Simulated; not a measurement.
# Ga4Zr2, a composed functional: a self-consistent calculation at fixed positions

Program: an electronic-structure code (development build), plane waves with its own PAW datasets. The cell matches entry 1522709 of the Crystallography Open Database, at 1.004 times its volume per atom.

## Input

Lengths are in Å, energies in eV and positions fractional. Keys for the starting density, mixing and convergence are left out.

```yaml
crystal:
  lattice:
    - [6.45667551, 1.99999705, 0.0]
    - [6.45667551, -1.99999705, 0.0]
    - [0.0, 0.0, -4.1291877]
  atoms:
    - { symbol: Ga, position: [0.0, 0.0, 0.0] }
    - { symbol: Ga, position: [0.176, 0.176, 0.5] }
    - { symbol: Ga, position: [0.824, 0.824, 0.5] }
    - { symbol: Ga, position: [0.5, 0.5, 0.5] }
    - { symbol: Zr, position: [0.351, 0.351, 0.0] }
    - { symbol: Zr, position: [0.649, 0.649, 0.0] }
kpoints:
  mp_grid: { grid: [5, 5, 4], shift: [0.0, 0.0, 0.0] }
magnetization:
  spin_polarized: false
scf:
  occupations: { method: cold, width: 0.0792 }
  lower_state_search: "off"
hamiltonian:
  pseudopotentials: { kind: paw }
  xc: { exchange: r2scan, correlation: pbe }
basis:
  ecutwfc: 500
```

## Result

- Free energy: -23551.2815 eV per cell, -3925.2136 eV per atom (its zero depends on the PAW datasets)
- Energy extrapolated to zero smearing: -23551.2798 eV per cell
- Valence electrons: 76
- k-points at the start of the run: 27
- Spin: not polarised

Electrons near each atom are the smooth valence density's integral over a sphere (radii in Å: Ga 1.40, Zr 1.40). The spheres may overlap, only waves up to 11 Å⁻¹ are summed, and the values aren't ionic charges.

| Atom | Electrons |
|---|---|
| Ga 1 | 12.14 |
| Ga 2 | 12.11 |
| Ga 3 | 12.11 |
| Ga 4 | 12.10 |
| Zr 5 | 10.04 |
| Zr 6 | 10.04 |

Long-wave Fourier components of the smooth valence density, as its integral over the cell times exp(-iG·r), in electrons:

| h k l | d, Å | Re | Im |
|---|---|---|---|
| 1 1 0 | 6.457 | 3.51 | 0.00 |
| 0 0 1 | 4.129 | -4.97 | 0.00 |
| 0 1 0 | 3.821 | 0.21 | 0.00 |
| 1 0 0 | 3.821 | 0.21 | 0.00 |
| 1 1 1 | 3.479 | 7.68 | 0.00 |
| 1 1 -1 | 3.479 | 7.68 | 0.00 |
| 2 2 0 | 3.228 | 2.95 | 0.00 |
| 1 2 0 | 2.930 | -7.02 | 0.00 |
| 2 1 0 | 2.930 | -7.02 | 0.00 |
| 0 1 1 | 2.804 | 3.29 | 0.00 |
| 0 1 -1 | 2.804 | 3.29 | 0.00 |
| 1 0 1 | 2.804 | 3.29 | 0.00 |
| 1 0 -1 | 2.804 | 3.29 | 0.00 |
| 2 2 1 | 2.543 | -3.00 | 0.00 |

This state isn't known to be the ground state.
